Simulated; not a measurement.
# Ru3LiB2, a composed functional: a self-consistent calculation at fixed positions

Program: an electronic-structure code (development build), plane waves with its own PAW datasets. The cell is a known structure type with other elements put in, at an estimated volume. It was generated, and needn't be a real material.

## Input

Lengths are in Å, energies in eV and positions fractional. Keys for the starting density, mixing and convergence are left out.

```yaml
crystal:
  lattice:
    - [2.594957, 4.494595, 0.0]
    - [-2.594957, 4.494595, 0.0]
    - [0.0, 0.0, 2.877878]
  atoms:
    - { symbol: Ru, position: [0.5, 0.5, 0.5] }
    - { symbol: Ru, position: [0.5, 0.0, 0.5] }
    - { symbol: Ru, position: [0.0, 0.5, 0.5] }
    - { symbol: Li, position: [0.0, 0.0, 0.0] }
    - { symbol: B, position: [0.3333, 0.3334, 0.0] }
    - { symbol: B, position: [0.6666, 0.6667, 0.0] }
kpoints:
  mp_grid: { grid: [4, 4, 6], shift: [0.0, 0.0, 0.5] }
magnetization:
  spin_polarized: false
scf:
  occupations: { method: fermi_dirac }
  lower_state_search: "off"
hamiltonian:
  pseudopotentials: { kind: paw }
  xc: { exchange: r2scan, correlation: pbe }
basis:
  ecutwfc: 500
```

## Result

- Free energy: -18187.5761 eV per cell, -3031.2627 eV per atom (its zero depends on the PAW datasets)
- Energy extrapolated to zero smearing: -18187.4709 eV per cell
- Valence electrons: 57
- k-points at the start of the run: 21
- Spin: not polarised

Electrons near each atom are the smooth valence density's integral over a sphere (radii in Å: Ru 1.40, Li 1.40, B 1.15). The spheres may overlap, only waves up to 11 Å⁻¹ are summed, and the values aren't ionic charges.

| Atom | Electrons |
|---|---|
| Ru 1 | 15.87 |
| Ru 2 | 15.87 |
| Ru 3 | 15.87 |
| Li 4 | 2.76 |
| B 5 | 3.65 |
| B 6 | 3.65 |

Long-wave Fourier components of the smooth valence density, as its integral over the cell times exp(-iG·r), in electrons:

| h k l | d, Å | Re | Im |
|---|---|---|---|
| 0 1 0 | 4.495 | -12.4 | 0.00 |
| 1 0 0 | 4.495 | -12.4 | 0.00 |
| 1 1 0 | 4.495 | -12.4 | 0.00 |
| 0 0 1 | 2.878 | -23.3 | 0.00 |
| 1 -1 0 | 2.595 | -4.54 | 0.00 |
| 1 2 0 | 2.595 | -4.54 | 0.00 |
| 2 1 0 | 2.595 | -4.54 | 0.00 |
| 0 1 1 | 2.424 | 8.34 | 0.00 |
| 0 1 -1 | 2.424 | 8.34 | 0.00 |
| 1 0 1 | 2.424 | 8.34 | 0.00 |
| 1 0 -1 | 2.424 | 8.34 | 0.00 |
| 1 1 1 | 2.424 | 8.34 | 0.00 |
| 1 1 -1 | 2.424 | 8.34 | 0.00 |
| 0 2 0 | 2.247 | 21.5 | 0.00 |

This state isn't known to be the ground state.
